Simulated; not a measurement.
# Sb3Eu2, PBE: a self-consistent calculation at fixed positions

Program: an electronic-structure code (development build), plane waves with its own PAW datasets. The cell is a crystal's, with a point defect. It was generated, and needn't be a real material.

## Input

Lengths are in Å, energies in eV and positions fractional. Keys for the starting density, mixing and convergence are left out.

```yaml
crystal:
  lattice:
    - [4.872323, 0.028675, 0.060403]
    - [0.025854, 4.243494, -0.008189]
    - [-1.952804, -0.028792, 8.660904]
  atoms:
    - { symbol: Sb, position: [0.072949, 0.20904, 0.60815] }
    - { symbol: Sb, position: [0.947619, 0.719805, 0.390627] }
    - { symbol: Eu, position: [0.393067, 0.281191, 0.294134] }
    - { symbol: Eu, position: [0.583816, 0.758307, 0.728888] }
    - { symbol: Sb, position: [0.818112, 0.23271, 0.020926] }
kpoints:
  mp_grid: { grid: [4, 4, 2], shift: [0.5, 0.5, 0.0] }
magnetization:
  spin_polarized: false
scf:
  occupations: { method: fermi_dirac }
  lower_state_search: "off"
hamiltonian:
  pseudopotentials: { kind: paw }
  xc: pbe
basis:
  ecutwfc: 420
```

## Result

- Free energy: -36975.7245 eV per cell, -7395.1449 eV per atom (its zero depends on the PAW datasets)
- Energy extrapolated to zero smearing: -36974.8442 eV per cell
- Valence electrons: 79
- k-points at the start of the run: 16
- Spin: not polarised

Electrons near each atom are the smooth valence density's integral over a sphere (radii in Å: Sb 1.40, Eu 1.40). The spheres may overlap, only waves up to 11 Å⁻¹ are summed, and the values aren't ionic charges.

| Atom | Electrons |
|---|---|
| Sb 1 | 13.18 |
| Sb 2 | 13.15 |
| Eu 3 | 14.71 |
| Eu 4 | 14.69 |
| Sb 5 | 13.01 |

Long-wave Fourier components of the smooth valence density, as its integral over the cell times exp(-iG·r), in electrons:

| h k l | d, Å | Re | Im |
|---|---|---|---|
| 0 0 1 | 8.684 | -14.0 | -1.47 |
| 1 0 0 | 4.766 | 5.33 | 7.85 |
| 1 0 -1 | 4.601 | -0.55 | 15.5 |
| 0 0 2 | 4.342 | -6.89 | 0.35 |
| 0 1 0 | 4.243 | 0.23 | -10.9 |
| 1 0 1 | 3.854 | -13.2 | 9.59 |
| 0 1 -1 | 3.819 | 11.7 | -14.6 |
| 0 1 1 | 3.806 | -9.41 | -3.32 |
| 1 0 -2 | 3.604 | 24.5 | 11.7 |
| 1 1 0 | 3.186 | -7.88 | -3.43 |
| 1 -1 0 | 3.152 | 11.7 | 4.97 |
| 1 1 -1 | 3.139 | -11.6 | -2.90 |
| 1 -1 -1 | 3.100 | 8.23 | 5.59 |
| 0 1 -2 | 3.041 | 14.1 | -4.52 |

This state isn't known to be the ground state.
